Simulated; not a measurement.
# Ge3Zn3Li3, r2SCAN: a self-consistent calculation at fixed positions

Program: an electronic-structure code (development build), plane waves with its own PAW datasets. The cell is strained, with displaced atoms. It was generated, and needn't be a real material.

## Input

Lengths are in Å, energies in eV and positions fractional. Keys for the starting density, mixing and convergence are left out.

```yaml
crystal:
  lattice:
    - [2.1162, 3.668246, -0.002164]
    - [-2.127484, 3.674761, -0.001491]
    - [-0.001474, -0.004621, 9.287169]
  atoms:
    - { symbol: Ge, position: [0.957785, 0.992916, 0.996222] }
    - { symbol: Zn, position: [0.976406, 0.047107, 0.314192] }
    - { symbol: Zn, position: [0.052722, 0.000898, 0.705287] }
    - { symbol: Li, position: [0.260212, 0.328523, 0.519222] }
    - { symbol: Zn, position: [0.666179, 0.705144, 0.981972] }
    - { symbol: Li, position: [0.348726, 0.336408, 0.166382] }
    - { symbol: Li, position: [0.383034, 0.33311, 0.817935] }
    - { symbol: Ge, position: [0.650495, 0.700681, 0.363502] }
    - { symbol: Ge, position: [0.603563, 0.685263, 0.590704] }
kpoints:
  mp_grid: { grid: [5, 5, 2], shift: [0.0, 0.5, 0.5] }
magnetization:
  spin_polarized: false
scf:
  occupations: { method: fermi_dirac }
  lower_state_search: "off"
hamiltonian:
  pseudopotentials: { kind: paw }
  xc: r2scan
basis:
  ecutwfc: 500
```

## Result

- Free energy: -23501.5756 eV per cell, -2611.2862 eV per atom (its zero depends on the PAW datasets)
- Energy extrapolated to zero smearing: -23501.5542 eV per cell
- Valence electrons: 87
- k-points at the start of the run: 25
- Spin: not polarised

Electrons near each atom are the smooth valence density's integral over a sphere (radii in Å: Ge 1.40, Zn 1.40, Li 1.40). The spheres may overlap, only waves up to 11 Å⁻¹ are summed, and the values aren't ionic charges.

| Atom | Electrons |
|---|---|
| Ge 1 | 13.25 |
| Zn 2 | 11.37 |
| Zn 3 | 11.34 |
| Li 4 | 2.99 |
| Zn 5 | 11.53 |
| Li 6 | 2.62 |
| Li 7 | 2.75 |
| Ge 8 | 13.44 |
| Ge 9 | 13.39 |

Long-wave Fourier components of the smooth valence density, as the integral over the cell of the density times exp(-iG·r), in electrons:

| h k l | d, Å | Re | Im |
|---|---|---|---|
| 0 0 1 | 9.287 | -3.11 | -0.34 |
| 0 0 2 | 4.644 | 8.87 | 4.86 |
| 0 1 0 | 3.679 | 15.8 | 21.5 |
| 1 1 0 | 3.671 | 9.88 | -22.1 |
| 1 0 0 | 3.669 | 6.04 | 19.4 |
| 0 1 -1 | 3.421 | 8.33 | -5.00 |
| 0 1 1 | 3.420 | 6.94 | -3.52 |
| 1 1 -1 | 3.416 | 4.13 | 9.84 |
| 1 0 -1 | 3.413 | 3.48 | 1.06 |
| 1 1 1 | 3.413 | 6.30 | 15.7 |
| 1 0 1 | 3.412 | 15.8 | 0.07 |
| 0 0 3 | 3.096 | 36.9 | 5.56 |
| 0 1 -2 | 2.884 | -4.47 | 10.3 |
| 0 1 2 | 2.883 | -7.80 | 14.6 |

This state isn't known to be the ground state.
